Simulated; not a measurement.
# SmCl2, PBEsol +U: a self-consistent calculation at fixed positions

Program: an electronic-structure code (development build), plane waves with its own PAW datasets. The cell is a known structure type with other elements put in, at an estimated volume. It was generated, and needn't be a real material.

## Input

Lengths are in Å, energies in eV and positions fractional. Keys for the starting density, mixing and convergence are left out.

```yaml
crystal:
  lattice:
    - [0.0, 3.47600508, 3.47600508]
    - [3.47600508, 0.0, 3.47600508]
    - [3.47600508, 3.47600508, 0.0]
  atoms:
    - { symbol: Sm, position: [0.0, 0.0, 0.0], spin: 6.0 }
    - { symbol: Cl, position: [0.25, 0.25, 0.25] }
    - { symbol: Cl, position: [0.75, 0.75, 0.75] }
kpoints:
  mp_grid: { grid: [5, 5, 5], shift: [0.0, 0.0, 0.0] }
magnetization:
  spin_polarized: true
scf:
  occupations: { method: fermi_dirac, width: 0.0302 }
hamiltonian:
  pseudopotentials: { kind: paw }
  xc: pbesol
  hubbard:
    projectors: all-electron-ortho-atomic
    sites: [{ species: Sm, l: f, u_eff: 5.11 }]
basis:
  ecutwfc: 420
```

## Result

- Free energy: -10273.1285 eV per cell, -3424.3762 eV per atom (its zero depends on the PAW datasets)
- Energy extrapolated to zero smearing: -10273.1285 eV per cell
- Valence electrons: 30
- k-points at the start of the run: 10
- Spin: collinear
- Total spin moment of the cell: about 6.0 μB

Electrons near each atom are the smooth valence density's integral over a sphere (radii in Å: Sm 1.40, Cl 1.28). The spheres may overlap, only waves up to 11 Å⁻¹ are summed, and the values aren't ionic charges. The spin moments are the program's own, from other spheres that don't overlap.

| Atom | Electrons | Spin moment, μB |
|---|---|---|
| Sm 1 | 13.75 | 5.88 |
| Cl 2 | 6.24 | -0.02 |
| Cl 3 | 6.24 | -0.02 |

Eigenvalues of the Hubbard occupation matrices (spin up; spin down):

- Sm 1 4f: 0.01 0.99 0.99 0.99 1.00 1.00 1.00; 0.00 0.00 0.00 0.00 0.00 0.00 0.01

Long-wave Fourier components of the smooth valence density, as the integral over the cell of the density times exp(-iG·r), in electrons:

| h k l | d, Å | Re | Im |
|---|---|---|---|
| 0 1 0 | 4.014 | 11.0 | 0.00 |
| 1 0 0 | 4.014 | 11.0 | 0.00 |
| 0 0 1 | 4.014 | 11.0 | 0.00 |
| 1 1 1 | 4.014 | 11.0 | 0.00 |
| 0 1 1 | 3.476 | 1.51 | 0.00 |
| 1 0 1 | 3.476 | 1.51 | 0.00 |
| 1 1 0 | 3.476 | 1.51 | 0.00 |
| 1 -1 0 | 2.458 | 12.2 | 0.00 |
| 0 1 -1 | 2.458 | 12.2 | 0.00 |
| 1 0 -1 | 2.458 | 12.2 | 0.00 |
| 1 1 2 | 2.458 | 12.2 | 0.00 |
| 1 2 1 | 2.458 | 12.2 | 0.00 |
| 2 1 1 | 2.458 | 12.2 | 0.00 |
| 0 1 2 | 2.096 | 5.74 | 0.00 |

This state isn't known to be the ground state. An open f shell has many self-consistent states, and a run often ends in a higher one.
